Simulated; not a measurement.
# SbMn2Na3O6, r2SCAN: a self-consistent calculation at fixed positions

Program: an electronic-structure code (development build), plane waves with its own PAW datasets. The cell matches entry 7700060 of the Crystallography Open Database, at 1.026 times its volume per atom.

## Input

Lengths are in Å, energies in eV and positions fractional. Keys for the starting density, mixing and convergence are left out.

```yaml
crystal:
  lattice:
    - [2.768575, 4.782882, 0.0]
    - [2.768575, -4.782882, 0.0]
    - [1.873908, 0.0, -5.446739]
  atoms:
    - { symbol: Sb, position: [0.0, 0.0, 0.0] }
    - { symbol: Mn, position: [0.6664, 0.3336, 0.0] }
    - { symbol: Mn, position: [0.3336, 0.6664, 0.0] }
    - { symbol: Na, position: [0.5, 0.5, 0.5] }
    - { symbol: Na, position: [0.8328, 0.1672, 0.5] }
    - { symbol: Na, position: [0.1672, 0.8328, 0.5] }
    - { symbol: O, position: [0.6316, 0.943, 0.2094] }
    - { symbol: O, position: [0.057, 0.3684, 0.7906] }
    - { symbol: O, position: [0.3684, 0.057, 0.7906] }
    - { symbol: O, position: [0.943, 0.6316, 0.2094] }
    - { symbol: O, position: [0.7579, 0.7579, 0.8039] }
    - { symbol: O, position: [0.2421, 0.2421, 0.1961] }
kpoints:
  mp_grid: { grid: [4, 4, 4], shift: [0.5, 0.5, 0.5] }
magnetization:
  spin_polarized: false
scf:
  occupations: { method: fermi_dirac }
  lower_state_search: "off"
hamiltonian:
  pseudopotentials: { kind: paw }
  xc: r2scan
total_charge: 2
basis:
  ecutwfc: 500
```

## Result

- Free energy: -22202.3265 eV per cell, -1850.1939 eV per atom (its zero depends on the PAW datasets)
- Energy extrapolated to zero smearing: -22202.0823 eV per cell
- Valence electrons: 106
- k-points at the start of the run: 20
- Spin: not polarised

Electrons near each atom are the smooth valence density's integral over a sphere (radii in Å: Sb 1.40, Mn 1.40, Na 1.40, O 0.95). The spheres may overlap, only waves up to 11 Å⁻¹ are summed, and the values aren't ionic charges.

| Atom | Electrons |
|---|---|
| Sb 1 | 13.61 |
| Mn 2 | 13.94 |
| Mn 3 | 13.94 |
| Na 4 | 8.31 |
| Na 5 | 8.35 |
| Na 6 | 8.35 |
| O 7 | 5.61 |
| O 8 | 5.61 |
| O 9 | 5.61 |
| O 10 | 5.61 |
| O 11 | 5.63 |
| O 12 | 5.63 |

Long-wave Fourier components of the smooth valence density, as its integral over the cell times exp(-iG·r), in electrons:

| h k l | d, Å | Re | Im |
|---|---|---|---|
| 0 0 1 | 5.447 | 23.4 | 0.00 |
| 1 -1 0 | 4.783 | 1.61 | 0.00 |
| 0 1 0 | 4.593 | 2.18 | 0.00 |
| 1 0 0 | 4.593 | 2.18 | 0.00 |
| 0 1 1 | 4.142 | 0.80 | 0.00 |
| 1 0 1 | 4.142 | 0.80 | 0.00 |
| 1 -1 1 | 3.594 | 0.20 | 0.00 |
| 1 -1 -1 | 3.594 | 0.20 | 0.00 |
| 0 1 -1 | 3.102 | -1.74 | 0.00 |
| 1 0 -1 | 3.102 | -1.74 | 0.00 |
| 1 1 1 | 2.732 | 8.04 | 0.00 |
| 0 0 2 | 2.723 | 25.4 | 0.00 |
| 1 -2 0 | 2.723 | 4.61 | 0.00 |
| 2 -1 0 | 2.723 | 4.61 | 0.00 |

This state isn't known to be the ground state.
